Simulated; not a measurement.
# H3Pb2Y, RPBE: a self-consistent calculation at fixed positions

Program: an electronic-structure code (development build), plane waves with its own PAW datasets. The cell is a crystal's, with a point defect. It was generated, and needn't be a real material.

## Input

Lengths are in Å, energies in eV and positions fractional. Keys for the starting density, mixing and convergence are left out.

```yaml
crystal:
  lattice:
    - [3.900346, -0.000785, -0.034136]
    - [1.95176, -8.088362, 0.108499]
    - [0.036402, 0.066246, -4.223585]
  atoms:
    - { symbol: H, position: [0.004637, 0.992327, 0.00581] }
    - { symbol: Pb, position: [0.090541, 0.794985, 0.006737] }
    - { symbol: Pb, position: [0.897253, 0.214968, 0.973129] }
    - { symbol: H, position: [0.237913, 0.570052, 0.99817] }
    - { symbol: H, position: [0.782163, 0.442651, 0.993516] }
    - { symbol: "Y", position: [0.642601, 0.728536, 0.493042] }
kpoints:
  mp_grid: { grid: [5, 3, 4], shift: [0.5, 0.5, 0.5] }
magnetization:
  spin_polarized: false
scf:
  occupations: { method: fermi_dirac }
  lower_state_search: "off"
hamiltonian:
  pseudopotentials: { kind: paw }
  xc: rpbe
basis:
  ecutwfc: 420
```

## Result

- Free energy: -27741.2925 eV per cell, -4623.5487 eV per atom (its zero depends on the PAW datasets)
- Energy extrapolated to zero smearing: -27741.2576 eV per cell
- Valence electrons: 42
- k-points at the start of the run: 30
- Spin: not polarised

Electrons near each atom are the smooth valence density's integral over a sphere (radii in Å: H 0.66, Pb 1.40, Y 1.40). The spheres may overlap, only waves up to 11 Å⁻¹ are summed, and the values aren't ionic charges.

| Atom | Electrons |
|---|---|
| H 1 | 0.77 |
| Pb 2 | 12.63 |
| Pb 3 | 12.05 |
| H 4 | 0.59 |
| H 5 | 0.62 |
| Y 6 | 8.93 |

Long-wave Fourier components of the smooth valence density, as its integral over the cell times exp(-iG·r), in electrons:

| h k l | d, Å | Re | Im |
|---|---|---|---|
| 0 1 0 | 8.085 | 4.22 | 9.51 |
| 0 0 1 | 4.222 | 15.1 | 0.94 |
| 0 2 0 | 4.043 | -22.0 | -0.68 |
| 1 1 0 | 3.792 | 10.6 | -4.53 |
| 0 1 -1 | 3.791 | 2.50 | -6.44 |
| 1 0 0 | 3.791 | 12.0 | 5.54 |
| 0 1 1 | 3.695 | 6.73 | -5.92 |
| 1 2 0 | 3.161 | -2.66 | -2.79 |
| 1 -1 0 | 3.158 | -0.69 | 2.29 |
| 0 2 -1 | 2.966 | -6.71 | 2.90 |
| 0 2 1 | 2.875 | -5.23 | 1.55 |
| 1 0 1 | 2.855 | 14.6 | -2.50 |
| 1 1 1 | 2.834 | 15.5 | 4.30 |
| 1 1 -1 | 2.808 | 13.7 | 2.63 |

This state isn't known to be the ground state.
